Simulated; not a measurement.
# HoRu5, r2SCAN +U: a self-consistent calculation at fixed positions

Program: an electronic-structure code (development build), plane waves with its own PAW datasets. The cell is a slab in vacuum. It was generated, and needn't be a real material.

## Input

Lengths are in Å, energies in eV and positions fractional. Keys for the starting density, mixing and convergence are left out.

```yaml
crystal:
  lattice:
    - [6.64666, 0.0, 0.0]
    - [0.939643, 6.597151, 0.0]
    - [0.0, 0.0, 18.27882279]
  symmetry: { detect: false, time_reversal: true }
  atoms:
    - { symbol: Ho, position: [0.285188, 0.25622, 0.53043416] }
    - { symbol: Ru, position: [0.622035, 0.936372, 0.53305025] }
    - { symbol: Ru, position: [0.939793, 0.602589, 0.52443406] }
    - { symbol: Ru, position: [0.584151, 0.595258, 0.46501901] }
    - { symbol: Ru, position: [0.269399, 0.784425, 0.52988757] }
    - { symbol: Ru, position: [0.764133, 0.284202, 0.53498099] }
kpoints:
  mp_grid: { grid: [3, 3, 1], shift: [0.5, 0.5, 0.0] }
magnetization:
  spin_polarized: false
scf:
  occupations: { method: fermi_dirac }
hamiltonian:
  pseudopotentials: { kind: paw }
  xc: r2scan
  hubbard:
    projectors: all-electron-ortho-atomic
    sites: [{ species: Ru, l: d, u_eff: 1.94 }]
efield:
  axis: 3
  dipole_correction: true
basis:
  ecutwfc: 500
```

## Result

- Free energy: -40757.2762 eV per cell, -6792.8794 eV per atom (its zero depends on the PAW datasets)
- Energy extrapolated to zero smearing: -40756.9183 eV per cell
- Valence electrons: 101
- k-points at the start of the run: 5
- Spin: not polarised

Electrons near each atom are the smooth valence density's integral over a sphere (radii in Å: Ho 1.40, Ru 1.40). The spheres may overlap, only waves up to 11 Å⁻¹ are summed, and the values aren't ionic charges.

| Atom | Electrons |
|---|---|
| Ho 1 | 18.78 |
| Ru 2 | 14.89 |
| Ru 3 | 14.91 |
| Ru 4 | 14.92 |
| Ru 5 | 14.84 |
| Ru 6 | 14.88 |

Eigenvalues of the Hubbard occupation matrices (for one spin):

- Ru 2 4d: 0.64 0.69 0.71 0.77 0.86
- Ru 3 4d: 0.62 0.66 0.72 0.80 0.88
- Ru 4 4d: 0.60 0.70 0.71 0.73 0.89
- Ru 5 4d: 0.55 0.64 0.73 0.81 0.93
- Ru 6 4d: 0.58 0.63 0.71 0.81 0.91

Long-wave Fourier components of the smooth valence density, as its integral over the cell times exp(-iG·r), in electrons:

| h k l | d, Å | Re | Im |
|---|---|---|---|
| 0 0 1 | 18.279 | -97.5 | 12.5 |
| 0 0 2 | 9.139 | 87.7 | -23.5 |
| 0 1 0 | 6.597 | -10.7 | 3.74 |
| 1 0 0 | 6.580 | -13.8 | 4.44 |
| 0 1 1 | 6.205 | 13.5 | -0.50 |
| 0 1 -1 | 6.205 | 7.27 | -6.77 |
| 1 0 1 | 6.191 | 14.9 | -2.48 |
| 1 0 -1 | 6.191 | 11.6 | -5.74 |
| 0 0 3 | 6.093 | -73.5 | 31.8 |
| 0 1 2 | 5.349 | -15.5 | -2.52 |
| 0 1 -2 | 5.349 | -3.63 | 9.21 |
| 1 0 2 | 5.340 | -14.7 | 0.11 |
| 1 0 -2 | 5.340 | -8.41 | 6.28 |
| 1 1 0 | 5.027 | -11.0 | -7.52 |

This state isn't known to be the ground state.
